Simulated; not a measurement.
# Sm2Pd2K2O6N4, PBE: a self-consistent calculation at fixed positions

Program: an electronic-structure code (development build), plane waves with its own PAW datasets. The cell is a stack of two films. It was generated, and needn't be a real material.

## Input

Lengths are in Å, energies in eV and positions fractional. Keys for the starting density, mixing and convergence are left out.

```yaml
crystal:
  lattice:
    - [3.985467, 0.090103, -0.021763]
    - [-0.15748, -7.346433, -0.088576]
    - [-0.057101, 0.132971, 10.33898]
  atoms:
    - { symbol: Sm, position: [0.806717, 0.830382, 0.271979] }
    - { symbol: Sm, position: [0.296686, 0.087314, 0.536056] }
    - { symbol: Pd, position: [0.275858, 0.058489, 0.112077] }
    - { symbol: Pd, position: [0.312698, 0.60873, 0.081921] }
    - { symbol: K, position: [0.317009, 0.565295, 0.534116] }
    - { symbol: K, position: [0.810625, 0.330146, 0.268901] }
    - { symbol: O, position: [0.813191, 0.858943, 0.504667] }
    - { symbol: O, position: [0.326589, 0.043786, 0.311818] }
    - { symbol: O, position: [0.771089, 0.622521, 0.093827] }
    - { symbol: O, position: [0.800203, 0.027469, 0.106765] }
    - { symbol: O, position: [0.304817, 0.615109, 0.284048] }
    - { symbol: O, position: [0.799201, 0.276817, 0.532469] }
    - { symbol: "N", position: [0.683231, 0.180308, 0.747846] }
    - { symbol: "N", position: [0.136921, 0.68908, 0.856555] }
    - { symbol: "N", position: [0.642982, 0.022061, 0.753363] }
    - { symbol: "N", position: [0.176568, 0.514902, 0.849622] }
kpoints:
  mp_grid: { grid: [5, 3, 2], shift: [0.5, 0.0, 0.0] }
magnetization:
  spin_polarized: false
scf:
  occupations: { method: fermi_dirac }
  lower_state_search: "off"
hamiltonian:
  pseudopotentials: { kind: paw }
  xc: pbe
basis:
  ecutwfc: 420
```

## Result

- Free energy: -38443.3239 eV per cell, -2402.7077 eV per atom (its zero depends on the PAW datasets)
- Energy extrapolated to zero smearing: -38442.5726 eV per cell
- Valence electrons: 142
- k-points at the start of the run: 16
- Spin: not polarised

Electrons near each atom are the smooth valence density's integral over a sphere (radii in Å: Sm 1.40, Pd 1.40, K 1.40, O 0.95, N 1.02). The spheres may overlap, only waves up to 11 Å⁻¹ are summed, and the values aren't ionic charges.

| Atom | Electrons |
|---|---|
| Sm 1 | 13.69 |
| Sm 2 | 13.62 |
| Pd 3 | 17.42 |
| Pd 4 | 17.47 |
| K 5 | 7.84 |
| K 6 | 7.89 |
| O 7 | 5.51 |
| O 8 | 5.59 |
| O 9 | 5.67 |
| O 10 | 5.65 |
| O 11 | 5.54 |
| O 12 | 5.52 |
| N 13 | 5.31 |
| N 14 | 4.90 |
| N 15 | 5.34 |
| N 16 | 4.92 |

Long-wave Fourier components of the smooth valence density, as its integral over the cell times exp(-iG·r), in electrons:

| h k l | d, Å | Re | Im |
|---|---|---|---|
| 0 0 1 | 10.336 | 2.49 | -37.2 |
| 0 1 0 | 7.339 | 16.0 | 9.65 |
| 0 1 -1 | 6.057 | -23.6 | 19.7 |
| 0 1 1 | 5.914 | 2.45 | 7.55 |
| 0 0 2 | 5.168 | 3.35 | -29.9 |
| 0 1 -2 | 4.277 | -0.16 | 7.56 |
| 0 1 2 | 4.176 | -8.11 | -10.7 |
| 1 0 0 | 3.982 | -5.06 | -15.6 |
| 1 0 -1 | 3.731 | 2.27 | -9.54 |
| 1 0 1 | 3.701 | -1.44 | -11.2 |
| 0 2 0 | 3.670 | 18.5 | -35.7 |
| 1 -1 0 | 3.567 | -5.41 | 3.91 |
| 0 2 -1 | 3.486 | 11.6 | -14.2 |
| 0 0 3 | 3.445 | -23.8 | -4.40 |

This state isn't known to be the ground state.
